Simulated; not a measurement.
# I4Bi4, r2SCAN: a self-consistent calculation at fixed positions

Program: an electronic-structure code (development build), plane waves with its own PAW datasets. The cell matches entry 1528276 of the Crystallography Open Database, at 1.033 times its volume per atom.

## Input

Lengths are in Å, energies in eV and positions fractional. Keys for the starting density, mixing and convergence are left out.

```yaml
crystal:
  lattice:
    - [0.0, 4.478191, 0.0]
    - [7.271248, -2.239095, 0.0]
    - [3.254887, 0.0, -10.095409]
  atoms:
    - { symbol: I, position: [0.8596, 0.7192, 0.6153] }
    - { symbol: I, position: [0.1404, 0.2808, 0.3847] }
    - { symbol: Bi, position: [0.1993, 0.3986, 0.7156] }
    - { symbol: Bi, position: [0.8007, 0.6014, 0.2844] }
    - { symbol: Bi, position: [0.825, 0.65, 0.9845] }
    - { symbol: Bi, position: [0.175, 0.35, 0.0155] }
    - { symbol: I, position: [0.5375, 0.075, 0.7832] }
    - { symbol: I, position: [0.4625, 0.925, 0.2168] }
kpoints:
  mp_grid: { grid: [4, 3, 2], shift: [0.0, 0.5, 0.0] }
magnetization:
  spin_polarized: false
scf:
  occupations: { method: methfessel_paxton, width: 0.2991 }
  lower_state_search: "off"
hamiltonian:
  pseudopotentials: { kind: paw }
  xc: r2scan
basis:
  ecutwfc: 500
```

## Result

- Free energy: -79758.9521 eV per cell, -9969.8690 eV per atom (its zero depends on the PAW datasets)
- Energy extrapolated to zero smearing: -79758.9538 eV per cell
- Valence electrons: 128
- k-points at the start of the run: 14
- Spin: not polarised

Electrons near each atom are the smooth valence density's integral over a sphere (radii in Å: I 1.40, Bi 1.40). The spheres may overlap, only waves up to 11 Å⁻¹ are summed, and the values aren't ionic charges.

| Atom | Electrons |
|---|---|
| I 1 | 15.06 |
| I 2 | 15.06 |
| Bi 3 | 12.62 |
| Bi 4 | 12.62 |
| Bi 5 | 12.78 |
| Bi 6 | 12.78 |
| I 7 | 15.06 |
| I 8 | 15.06 |

Long-wave Fourier components of the smooth valence density, as its integral over the cell times exp(-iG·r), in electrons:

| h k l | d, Å | Re | Im |
|---|---|---|---|
| 0 0 1 | 10.095 | 4.44 | 0.00 |
| 0 1 0 | 6.920 | -14.8 | 0.00 |
| 0 1 1 | 6.756 | 5.82 | 0.00 |
| 0 0 2 | 5.048 | -19.9 | 0.00 |
| 0 1 -1 | 5.033 | -6.38 | 0.00 |
| 0 1 2 | 4.847 | 2.82 | 0.00 |
| 1 0 0 | 4.261 | 7.45 | 0.00 |
| 1 -1 0 | 4.261 | 7.45 | 0.00 |
| 1 0 1 | 4.065 | -10.5 | 0.00 |
| 1 -1 -1 | 4.065 | -10.5 | 0.00 |
| 1 0 -1 | 3.799 | -7.21 | 0.00 |
| 1 -1 1 | 3.799 | -7.21 | 0.00 |
| 0 2 1 | 3.633 | 20.8 | 0.00 |
| 0 1 -2 | 3.588 | -36.1 | 0.00 |

This state isn't known to be the ground state.
